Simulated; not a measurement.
# Rb2Pr2Co2Te6, PBE: a self-consistent calculation at fixed positions

Program: an electronic-structure code (development build), plane waves with its own PAW datasets. The cell is a known structure type with other elements put in, then strained and with its atoms displaced. It was generated, and needn't be a real material.

## Input

Lengths are in Å, energies in eV and positions fractional. Keys for the starting density, mixing and convergence are left out.

```yaml
crystal:
  lattice:
    - [4.361187, 0.026023, -0.03234]
    - [2.132348, -8.009264, 0.163527]
    - [0.085932, 0.257546, -11.178744]
  atoms:
    - { symbol: Rb, position: [0.727694, 0.528353, 0.744656] }
    - { symbol: Rb, position: [0.26842, 0.472912, 0.249429] }
    - { symbol: Pr, position: [0.002233, 0.003632, 0.001777] }
    - { symbol: Pr, position: [0.013387, 0.989215, 0.484922] }
    - { symbol: Co, position: [0.441544, 0.089306, 0.743965] }
    - { symbol: Co, position: [0.522671, 0.942135, 0.256878] }
    - { symbol: Te, position: [0.374685, 0.249298, 0.934648] }
    - { symbol: Te, position: [0.620185, 0.752195, 0.436927] }
    - { symbol: Te, position: [0.628672, 0.761802, 0.055848] }
    - { symbol: Te, position: [0.383532, 0.243433, 0.558834] }
    - { symbol: Te, position: [0.078659, 0.875108, 0.749156] }
    - { symbol: Te, position: [0.938767, 0.118398, 0.253069] }
kpoints:
  mp_grid: { grid: [4, 3, 2], shift: [0.0, 0.0, 0.5] }
magnetization:
  spin_polarized: false
scf:
  occupations: { method: fermi_dirac }
  lower_state_search: "off"
hamiltonian:
  pseudopotentials: { kind: paw }
  xc: pbe
basis:
  ecutwfc: 420
```

## Result

- Free energy: -72544.1047 eV per cell, -6045.3421 eV per atom (its zero depends on the PAW datasets)
- Energy extrapolated to zero smearing: -72543.6400 eV per cell
- Valence electrons: 174
- k-points at the start of the run: 12
- Spin: not polarised

Electrons near each atom are the smooth valence density's integral over a sphere (radii in Å: Rb 1.40, Pr 1.40, Co 1.39, Te 1.40). The spheres may overlap, only waves up to 11 Å⁻¹ are summed, and the values aren't ionic charges.

| Atom | Electrons |
|---|---|
| Rb 1 | 7.46 |
| Rb 2 | 7.46 |
| Pr 3 | 10.53 |
| Pr 4 | 10.54 |
| Co 5 | 16.52 |
| Co 6 | 16.51 |
| Te 7 | 14.23 |
| Te 8 | 14.26 |
| Te 9 | 14.20 |
| Te 10 | 14.22 |
| Te 11 | 14.19 |
| Te 12 | 14.32 |

Long-wave Fourier components of the smooth valence density, as its integral over the cell times exp(-iG·r), in electrons:

| h k l | d, Å | Re | Im |
|---|---|---|---|
| 0 0 1 | 11.169 | -1.90 | -0.80 |
| 0 1 0 | 8.016 | 59.2 | -1.88 |
| 0 1 -1 | 6.657 | -14.0 | 2.73 |
| 0 1 1 | 6.377 | 12.3 | -3.45 |
| 0 0 2 | 5.585 | -12.9 | 3.37 |
| 0 1 -2 | 4.683 | -12.8 | 1.47 |
| 0 1 2 | 4.488 | -14.7 | 4.71 |
| 1 0 0 | 4.220 | -25.8 | -4.76 |
| 1 1 0 | 4.196 | -24.3 | -0.85 |
| 0 2 0 | 4.008 | -2.71 | -1.71 |
| 1 0 1 | 3.982 | 19.6 | -0.42 |
| 1 1 1 | 3.931 | -14.2 | 0.09 |
| 1 1 -1 | 3.925 | 13.9 | 1.21 |
| 1 0 -1 | 3.914 | -16.0 | 1.64 |

This state isn't known to be the ground state.
